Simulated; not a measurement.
# Ba3Cr2O8, PBE: a self-consistent calculation at fixed positions

Program: an electronic-structure code (development build), plane waves with its own PAW datasets. The cell is a slab in vacuum. It was generated, and needn't be a real material.

## Input

Lengths are in Å, energies in eV and positions fractional. Keys for the starting density, mixing and convergence are left out.

```yaml
crystal:
  lattice:
    - [5.755123, 0.0, 0.0]
    - [-2.893498, -4.912083, 0.0]
    - [0.0, 0.0, 17.000171]
  atoms:
    - { symbol: Ba, position: [0.268921, 0.662624, 0.366951] }
    - { symbol: Ba, position: [0.93697, 0.019922, 0.217533] }
    - { symbol: Ba, position: [0.267376, 0.705043, 0.115872] }
    - { symbol: Cr, position: [0.581078, 0.357876, 0.030806] }
    - { symbol: Cr, position: [0.59331, 0.372318, 0.285666] }
    - { symbol: O, position: [0.452096, 0.54958, 0.231882] }
    - { symbol: O, position: [0.919762, 0.568324, 0.245916] }
    - { symbol: O, position: [0.46229, 0.045798, 0.234774] }
    - { symbol: O, position: [0.78517, 0.244041, 0.081498] }
    - { symbol: O, position: [0.837813, 0.726777, 0.081586] }
    - { symbol: O, position: [0.261939, 0.187356, 0.078655] }
    - { symbol: O, position: [0.940648, 0.035151, 0.361823] }
    - { symbol: O, position: [0.636815, 0.36679, 0.37732] }
kpoints:
  mp_grid: { grid: [4, 4, 1], shift: [0.0, 0.0, 0.0] }
magnetization:
  spin_polarized: false
scf:
  occupations: { method: fermi_dirac }
  lower_state_search: "off"
hamiltonian:
  pseudopotentials: { kind: paw }
  xc: pbe
basis:
  ecutwfc: 420
```

## Result

- Free energy: -29147.2545 eV per cell, -2242.0965 eV per atom (its zero depends on the PAW datasets)
- Energy extrapolated to zero smearing: -29147.0547 eV per cell
- Valence electrons: 106
- k-points at the start of the run: 10
- Spin: not polarised

Electrons near each atom are the smooth valence density's integral over a sphere (radii in Å: Ba 1.40, Cr 1.40, O 0.95). The spheres may overlap, only waves up to 11 Å⁻¹ are summed, and the values aren't ionic charges.

| Atom | Electrons |
|---|---|
| Ba 1 | 7.30 |
| Ba 2 | 7.45 |
| Ba 3 | 7.39 |
| Cr 4 | 13.89 |
| Cr 5 | 15.63 |
| O 6 | 5.63 |
| O 7 | 5.64 |
| O 8 | 5.60 |
| O 9 | 5.52 |
| O 10 | 5.46 |
| O 11 | 5.55 |
| O 12 | 5.43 |
| O 13 | 5.70 |

Long-wave Fourier components of the smooth valence density, as its integral over the cell times exp(-iG·r), in electrons:

| h k l | d, Å | Re | Im |
|---|---|---|---|
| 0 0 1 | 17.000 | 22.0 | -74.2 |
| 0 0 2 | 8.500 | -16.2 | -8.65 |
| 0 0 3 | 5.667 | 20.8 | -9.07 |
| 1 -1 0 | 4.973 | 3.24 | -24.2 |
| 1 0 0 | 4.959 | -15.5 | 12.7 |
| 0 1 0 | 4.912 | -15.4 | -14.8 |
| 1 -1 1 | 4.773 | -11.0 | -12.7 |
| 1 -1 -1 | 4.773 | 15.5 | -9.27 |
| 1 0 1 | 4.760 | 2.34 | 12.4 |
| 1 0 -1 | 4.760 | -12.7 | -5.46 |
| 0 1 1 | 4.719 | -9.42 | 2.34 |
| 0 1 -1 | 4.719 | 3.41 | -15.9 |
| 1 -1 2 | 4.292 | -1.14 | -2.36 |
| 1 -1 -2 | 4.292 | 1.38 | -2.06 |

This state isn't known to be the ground state.
